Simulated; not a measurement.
# SnSe4Cu2Hg, r2SCAN: a self-consistent calculation at fixed positions

Program: an electronic-structure code (development build), plane waves with its own PAW datasets. The cell matches entry 1531986 of the Crystallography Open Database, at 1.001 times its volume per atom.

## Input

Lengths are in Å, energies in eV and positions fractional. Keys for the starting density, mixing and convergence are left out.

```yaml
crystal:
  lattice:
    - [-2.91537577, 2.91537577, 5.71086141]
    - [2.91537577, -2.91537577, 5.71086141]
    - [2.91537577, 2.91537577, -5.71086141]
  atoms:
    - { symbol: Sn, position: [0.5, 0.5, 0.0] }
    - { symbol: Se, position: [0.3973, 0.3973, 0.5182] }
    - { symbol: Se, position: [0.6027, 0.1209, 0.0] }
    - { symbol: Se, position: [0.8791, 0.8791, 0.4818] }
    - { symbol: Se, position: [0.1209, 0.6027, 0.0] }
    - { symbol: Cu, position: [0.75, 0.25, 0.5] }
    - { symbol: Cu, position: [0.25, 0.75, 0.5] }
    - { symbol: Hg, position: [0.0, 0.0, 0.0] }
kpoints:
  mp_grid: { grid: [4, 4, 5], shift: [0.0, 0.0, 0.0] }
magnetization:
  spin_polarized: false
scf:
  occupations: { method: cold, width: 0.1489 }
  lower_state_search: "off"
hamiltonian:
  pseudopotentials: { kind: paw }
  xc: r2scan
basis:
  ecutwfc: 500
```

## Result

- Free energy: -55044.0514 eV per cell, -6880.5064 eV per atom (its zero depends on the PAW datasets)
- Energy extrapolated to zero smearing: -55044.0539 eV per cell
- Valence electrons: 136
- k-points at the start of the run: 27
- Spin: not polarised

Electrons near each atom are the smooth valence density's integral over a sphere (radii in Å: Sn 1.40, Se 1.40, Cu 1.40, Hg 1.40). The spheres may overlap, only waves up to 11 Å⁻¹ are summed, and the values aren't ionic charges.

| Atom | Electrons |
|---|---|
| Sn 1 | 12.33 |
| Se 2 | 15.17 |
| Se 3 | 15.17 |
| Se 4 | 15.17 |
| Se 5 | 15.17 |
| Cu 6 | 18.61 |
| Cu 7 | 18.61 |
| Hg 8 | 18.62 |

Long-wave Fourier components of the smooth valence density, as its integral over the cell times exp(-iG·r), in electrons:

| h k l | d, Å | Re | Im |
|---|---|---|---|
| 1 1 -1 | 5.711 | -15.5 | 0.00 |
| 0 1 0 | 5.193 | 3.57 | 0.00 |
| 0 1 -1 | 5.193 | 3.57 | 0.00 |
| 1 0 0 | 5.193 | 3.57 | 0.00 |
| 1 0 -1 | 5.193 | 3.57 | 0.00 |
| 0 0 1 | 4.123 | -7.23 | 0.00 |
| 1 -1 0 | 4.123 | -7.23 | 0.00 |
| 0 2 -1 | 3.343 | 52.8 | -45.7 |
| 1 1 0 | 3.343 | 52.8 | 45.7 |
| 1 1 -2 | 3.343 | 52.8 | 45.7 |
| 2 0 -1 | 3.343 | 52.8 | -45.7 |
| 1 2 -2 | 3.188 | 6.90 | 0.00 |
| 1 2 -1 | 3.188 | 6.90 | 0.00 |
| 2 1 -2 | 3.188 | 6.90 | 0.00 |

This state isn't known to be the ground state.
